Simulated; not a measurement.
# ClSrMg2F8, a composed functional: a self-consistent calculation at fixed positions

Program: an electronic-structure code (development build), plane waves with its own PAW datasets. The cell is a crystal's, with a point defect. It was generated, and needn't be a real material.

## Input

Lengths are in Å, energies in eV and positions fractional. Keys for the starting density, mixing and convergence are left out.

```yaml
crystal:
  lattice:
    - [3.822349, -0.032402, -0.026402]
    - [1.970794, -7.101309, -0.048915]
    - [0.037809, -0.027796, -5.666534]
  atoms:
    - { symbol: Cl, position: [0.354774, 0.311667, 0.940046] }
    - { symbol: Sr, position: [0.661204, 0.685148, 0.457037] }
    - { symbol: Mg, position: [0.902383, 0.161918, 0.392569] }
    - { symbol: Mg, position: [0.099892, 0.812952, 0.914411] }
    - { symbol: F, position: [0.835246, 0.314119, 0.700014] }
    - { symbol: F, position: [0.144581, 0.685491, 0.19488] }
    - { symbol: F, position: [0.030036, 0.924411, 0.567298] }
    - { symbol: F, position: [0.00077, 0.052094, 0.074551] }
    - { symbol: F, position: [0.792033, 0.411874, 0.200925] }
    - { symbol: F, position: [0.209804, 0.596457, 0.714766] }
    - { symbol: F, position: [0.415999, 0.169555, 0.383121] }
    - { symbol: F, position: [0.585003, 0.826768, 0.888603] }
kpoints:
  mp_grid: { grid: [5, 3, 3], shift: [0.5, 0.0, 0.0] }
magnetization:
  spin_polarized: false
scf:
  occupations: { method: fermi_dirac }
  lower_state_search: "off"
hamiltonian:
  pseudopotentials: { kind: paw }
  xc:
    exchange: { pbe: { weight: 1.0, kappa: 1.151, mu: 0.2611 } }
    correlation: pbesol
basis:
  ecutwfc: 420
```

## Result

- Free energy: -15072.6563 eV per cell, -1256.0547 eV per atom (its zero depends on the PAW datasets)
- Energy extrapolated to zero smearing: -15072.5325 eV per cell
- Valence electrons: 93
- k-points at the start of the run: 23
- Spin: not polarised

Electrons near each atom are the smooth valence density's integral over a sphere (radii in Å: Cl 1.28, Sr 1.40, Mg 1.40, F 0.96). The spheres may overlap, only waves up to 11 Å⁻¹ are summed, and the values aren't ionic charges.

| Atom | Electrons |
|---|---|
| Cl 1 | 5.66 |
| Sr 2 | 8.07 |
| Mg 3 | 10.07 |
| Mg 4 | 10.50 |
| F 5 | 6.57 |
| F 6 | 6.79 |
| F 7 | 6.77 |
| F 8 | 6.70 |
| F 9 | 6.63 |
| F 10 | 6.71 |
| F 11 | 6.75 |
| F 12 | 6.79 |

Long-wave Fourier components of the smooth valence density, as its integral over the cell times exp(-iG·r), in electrons:

| h k l | d, Å | Re | Im |
|---|---|---|---|
| 0 1 0 | 7.084 | 4.99 | 4.11 |
| 0 0 1 | 5.666 | -0.61 | -1.22 |
| 0 1 1 | 4.446 | -10.3 | 6.35 |
| 0 1 -1 | 4.404 | 9.83 | 9.25 |
| 1 1 0 | 3.705 | 19.6 | -0.01 |
| 1 0 0 | 3.674 | 18.2 | 0.59 |
| 0 2 0 | 3.542 | -17.2 | -2.02 |
| 1 1 1 | 3.124 | -3.93 | 4.80 |
| 1 0 1 | 3.098 | 6.39 | -9.84 |
| 1 1 -1 | 3.079 | 5.52 | 4.87 |
| 1 0 -1 | 3.068 | -3.99 | -6.65 |
| 0 2 1 | 3.017 | -15.5 | 12.9 |
| 1 2 0 | 2.995 | -2.62 | -0.19 |
| 0 2 -1 | 2.990 | 15.6 | 16.3 |

This state isn't known to be the ground state.
